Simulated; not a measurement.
# Rb2I6Re2, r2SCAN: a self-consistent calculation at fixed positions

Program: an electronic-structure code (development build), plane waves with its own PAW datasets. The cell is a known structure type with other elements put in, at an estimated volume. It was generated, and needn't be a real material.

## Input

Lengths are in Å, energies in eV and positions fractional. Keys for the starting density, mixing and convergence are left out.

```yaml
crystal:
  lattice:
    - [8.198774, 0.0, 0.0]
    - [-4.099387, 7.100349, 0.0]
    - [0.0, 0.0, 6.965455]
  atoms:
    - { symbol: Rb, position: [0.3333, 0.6667, 0.75] }
    - { symbol: Rb, position: [0.6666, 0.3333, 0.25] }
    - { symbol: I, position: [0.1653, 0.8347, 0.25] }
    - { symbol: I, position: [0.3306, 0.1653, 0.75] }
    - { symbol: I, position: [0.1653, 0.3306, 0.25] }
    - { symbol: I, position: [0.8347, 0.1653, 0.75] }
    - { symbol: I, position: [0.6694, 0.8347, 0.25] }
    - { symbol: I, position: [0.8347, 0.6694, 0.75] }
    - { symbol: Re, position: [0.0, 0.0, 0.0] }
    - { symbol: Re, position: [0.0, 0.0, 0.5] }
kpoints:
  mp_grid: { grid: [3, 3, 3], shift: [0.0, 0.0, 0.5] }
magnetization:
  spin_polarized: false
scf:
  occupations: { method: fermi_dirac }
  lower_state_search: "off"
hamiltonian:
  pseudopotentials: { kind: paw }
  xc: r2scan
basis:
  ecutwfc: 500
```

## Result

- Free energy: -73487.7366 eV per cell, -7348.7737 eV per atom (its zero depends on the PAW datasets)
- Energy extrapolated to zero smearing: -73487.6357 eV per cell
- Valence electrons: 150
- k-points at the start of the run: 8
- Spin: not polarised

Electrons near each atom are the smooth valence density's integral over a sphere (radii in Å: Rb 1.40, I 1.40, Re 1.40). The spheres may overlap, only waves up to 11 Å⁻¹ are summed, and the values aren't ionic charges.

| Atom | Electrons |
|---|---|
| Rb 1 | 7.42 |
| Rb 2 | 7.42 |
| I 3 | 15.09 |
| I 4 | 15.09 |
| I 5 | 15.09 |
| I 6 | 15.09 |
| I 7 | 15.09 |
| I 8 | 15.09 |
| Re 9 | 13.24 |
| Re 10 | 13.24 |

Long-wave Fourier components of the smooth valence density, as its integral over the cell times exp(-iG·r), in electrons:

| h k l | d, Å | Re | Im |
|---|---|---|---|
| 0 1 0 | 7.100 | 35.4 | 0.00 |
| 1 0 0 | 7.100 | 35.4 | 0.00 |
| 1 -1 0 | 7.100 | 35.4 | 0.00 |
| 0 1 1 | 4.972 | 12.3 | 0.00 |
| 0 1 -1 | 4.972 | -12.3 | 0.00 |
| 1 0 1 | 4.972 | -12.3 | 0.00 |
| 1 0 -1 | 4.972 | 12.3 | 0.00 |
| 1 -1 1 | 4.972 | 12.3 | 0.00 |
| 1 -1 -1 | 4.972 | -12.3 | 0.00 |
| 1 1 0 | 4.099 | 7.09 | 0.00 |
| 1 -2 0 | 4.099 | 7.09 | 0.00 |
| 2 -1 0 | 4.099 | 7.09 | 0.01 |
| 0 2 0 | 3.550 | -20.3 | 0.00 |
| 2 0 0 | 3.550 | -20.3 | 0.00 |

This state isn't known to be the ground state.
